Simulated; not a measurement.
# NiCl2, PBE: a self-consistent calculation at fixed positions

Program: an electronic-structure code (development build), plane waves with its own PAW datasets. The cell is a known structure type with other elements put in, at an estimated volume. It was generated, and needn't be a real material.

## Input

Lengths are in Å, energies in eV and positions fractional. Keys for the starting density, mixing and convergence are left out.

```yaml
crystal:
  lattice:
    - [1.808709, 3.132775, 0.0]
    - [-1.808709, 3.132775, 0.0]
    - [0.0, -2.088513, 5.90778]
  atoms:
    - { symbol: Ni, position: [0.0, 0.0, 0.0] }
    - { symbol: Cl, position: [0.25, 0.25, 0.75] }
    - { symbol: Cl, position: [0.75, 0.75, 0.25] }
kpoints:
  mp_grid: { grid: [6, 6, 3], shift: [0.0, 0.0, 0.5] }
magnetization:
  spin_polarized: false
scf:
  occupations: { method: fermi_dirac }
  lower_state_search: "off"
hamiltonian:
  pseudopotentials: { kind: paw }
  xc: pbe
basis:
  ecutwfc: 420
```

## Result

- Free energy: -7999.5656 eV per cell, -2666.5219 eV per atom (its zero depends on the PAW datasets)
- Energy extrapolated to zero smearing: -7999.4483 eV per cell
- Valence electrons: 32
- k-points at the start of the run: 34
- Spin: not polarised

Electrons near each atom are the smooth valence density's integral over a sphere (radii in Å: Ni 1.38, Cl 1.28). The spheres may overlap, only waves up to 11 Å⁻¹ are summed, and the values aren't ionic charges.

| Atom | Electrons |
|---|---|
| Ni 1 | 17.01 |
| Cl 2 | 6.11 |
| Cl 3 | 6.11 |

Long-wave Fourier components of the smooth valence density, as its integral over the cell times exp(-iG·r), in electrons:

| h k l | d, Å | Re | Im |
|---|---|---|---|
| 0 0 1 | 5.908 | 16.4 | 0.00 |
| 0 1 0 | 3.085 | 13.6 | 0.00 |
| 1 0 0 | 3.085 | 13.6 | 0.00 |
| 1 1 -1 | 3.085 | 13.6 | 0.00 |
| 0 0 2 | 2.954 | 6.65 | 0.00 |
| 0 1 -1 | 2.954 | 6.63 | 0.00 |
| 1 0 -1 | 2.954 | 6.63 | 0.00 |
| 1 1 0 | 2.954 | 6.63 | 0.00 |
| 0 1 1 | 2.558 | 17.7 | 0.00 |
| 1 0 1 | 2.558 | 17.7 | 0.00 |
| 1 1 -2 | 2.558 | 17.7 | 0.00 |
| 0 1 -2 | 2.347 | 11.7 | 0.00 |
| 1 0 -2 | 2.347 | 11.7 | 0.00 |
| 1 1 1 | 2.347 | 11.7 | 0.00 |

This state isn't known to be the ground state.
